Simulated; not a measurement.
# UB2Ru3, r2SCAN: a self-consistent calculation at fixed positions

Program: an electronic-structure code (development build), plane waves with its own PAW datasets. The cell is a known structure type with other elements put in, at an estimated volume. It was generated, and needn't be a real material.

## Input

Lengths are in Å, energies in eV and positions fractional. Keys for the starting density, mixing and convergence are left out.

```yaml
crystal:
  lattice:
    - [5.591288, 0.0, 0.0]
    - [-2.795644, 4.842199, 0.0]
    - [0.0, 0.0, 3.012796]
  atoms:
    - { symbol: U, position: [0.0, 0.0, 0.0] }
    - { symbol: B, position: [0.3333, 0.6667, 0.0] }
    - { symbol: B, position: [0.6666, 0.3333, 0.0] }
    - { symbol: Ru, position: [0.5, 0.0, 0.5] }
    - { symbol: Ru, position: [0.5, 0.5, 0.5] }
    - { symbol: Ru, position: [0.0, 0.5, 0.5] }
kpoints:
  mp_grid: { grid: [4, 4, 6], shift: [0.0, 0.0, 0.0] }
magnetization:
  spin_polarized: false
scf:
  occupations: { method: fermi_dirac }
  lower_state_search: standard
hamiltonian:
  pseudopotentials: { kind: paw }
  xc: r2scan
basis:
  ecutwfc: 500
```

## Result

- Free energy: -32086.9718 eV per cell, -5347.8286 eV per atom (its zero depends on the PAW datasets)
- Energy extrapolated to zero smearing: -32086.8811 eV per cell
- Valence electrons: 68
- k-points at the start of the run: 28
- Spin: not polarised

Electrons near each atom are the smooth valence density's integral over a sphere (radii in Å: U 1.40, B 1.15, Ru 1.40). The spheres may overlap, only waves up to 11 Å⁻¹ are summed, and the values aren't ionic charges.

| Atom | Electrons |
|---|---|
| U 1 | 10.89 |
| B 2 | 3.10 |
| B 3 | 3.10 |
| Ru 4 | 15.48 |
| Ru 5 | 15.48 |
| Ru 6 | 15.48 |

Long-wave Fourier components of the smooth valence density, as the integral over the cell of the density times exp(-iG·r), in electrons:

| h k l | d, Å | Re | Im |
|---|---|---|---|
| 0 1 0 | 4.842 | -5.77 | 0.00 |
| 1 0 0 | 4.842 | -5.77 | 0.00 |
| 1 -1 0 | 4.842 | -5.77 | 0.00 |
| 0 0 1 | 3.013 | -21.0 | 0.00 |
| 1 1 0 | 2.796 | -1.97 | 0.00 |
| 1 -2 0 | 2.796 | -1.97 | 0.00 |
| 2 -1 0 | 2.796 | -1.97 | 0.00 |
| 0 1 1 | 2.558 | 11.0 | 0.00 |
| 0 1 -1 | 2.558 | 11.0 | 0.00 |
| 1 0 1 | 2.558 | 11.0 | 0.00 |
| 1 0 -1 | 2.558 | 11.0 | 0.00 |
| 1 -1 1 | 2.558 | 11.0 | 0.00 |
| 1 -1 -1 | 2.558 | 11.0 | 0.00 |
| 0 2 0 | 2.421 | 25.4 | 0.00 |

This state isn't known to be the ground state.
